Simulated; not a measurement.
# Se4Cl4Nb2, HSE06: a self-consistent calculation at fixed positions

Program: an electronic-structure code (development build), plane waves with its own PAW datasets. The cell is a known structure type with other elements put in, at an estimated volume. It was generated, and needn't be a real material.

## Input

Lengths are in Å, energies in eV and positions fractional. Keys for the starting density, mixing and convergence are left out.

```yaml
crystal:
  lattice:
    - [3.302433, 5.630149, 0.0]
    - [-3.240096, 5.630149, 0.0]
    - [-0.074031, -3.096172, 6.488118]
  atoms:
    - { symbol: Se, position: [0.0388, 0.7434, 0.1332] }
    - { symbol: Se, position: [0.9612, 0.2566, 0.8668] }
    - { symbol: Cl, position: [0.6519, 0.582, 0.2301] }
    - { symbol: Cl, position: [0.3481, 0.418, 0.7699] }
    - { symbol: Se, position: [0.0907, 0.0785, 0.3254] }
    - { symbol: Se, position: [0.9093, 0.9215, 0.6746] }
    - { symbol: Nb, position: [0.2534, 0.8742, 0.0003] }
    - { symbol: Nb, position: [0.7466, 0.1258, 0.9997] }
    - { symbol: Cl, position: [0.5222, 0.8284, 0.77] }
    - { symbol: Cl, position: [0.4778, 0.1716, 0.23] }
kpoints:
  mp_grid: { grid: [2, 2, 2], shift: [0, 0, 0] }
magnetization:
  spin_polarized: false
scf:
  occupations: { method: fermi_dirac, width: 0.1244 }
hamiltonian:
  pseudopotentials: { kind: paw }
  xc: hse06
basis:
  ecutwfc: 420
```

## Result

The hybrid ran on the mesh above. Its free energy and density were then corrected to a 3×4×3 mesh, by adding the change that a PBE run showed between the two meshes.

- Free energy: -35321.0129 eV per cell, -3532.1013 eV per atom (its zero depends on the PAW datasets)
- Valence electrons: 118
- k-points at the start of the run: 8
- Spin: not polarised

Electrons near each atom are the smooth valence density's integral over a sphere (radii in Å: Se 1.40, Cl 1.28, Nb 1.40). The spheres may overlap, only waves up to 11 Å⁻¹ are summed, and the values aren't ionic charges.

| Atom | Electrons |
|---|---|
| Se 1 | 15.28 |
| Se 2 | 15.28 |
| Cl 3 | 6.23 |
| Cl 4 | 6.23 |
| Se 5 | 15.24 |
| Se 6 | 15.24 |
| Nb 7 | 11.35 |
| Nb 8 | 11.35 |
| Cl 9 | 6.23 |
| Cl 10 | 6.23 |

Long-wave Fourier components of the smooth valence density, as the integral over the cell of the density times exp(-iG·r), in electrons:

| h k l | d, Å | Re | Im |
|---|---|---|---|
| 0 0 1 | 6.488 | 31.1 | 0.00 |
| 1 0 0 | 5.504 | 32.3 | 0.00 |
| 0 1 0 | 5.498 | 33.5 | 0.00 |
| 1 1 -1 | 5.244 | 14.5 | 0.00 |
| 1 1 0 | 5.081 | 27.4 | 0.00 |
| 1 0 -1 | 4.806 | 15.4 | 0.00 |
| 0 1 -1 | 4.757 | -2.94 | 0.00 |
| 0 1 1 | 3.793 | 5.38 | 0.00 |
| 1 0 1 | 3.773 | -5.34 | 0.00 |
| 1 1 -2 | 3.503 | -31.6 | 0.00 |
| 1 1 1 | 3.359 | 5.45 | 0.00 |
| 1 -1 0 | 3.271 | 10.6 | 0.00 |
| 2 1 -1 | 3.252 | 3.83 | 0.00 |
| 0 0 2 | 3.244 | -16.2 | 0.00 |

This state isn't known to be the ground state.
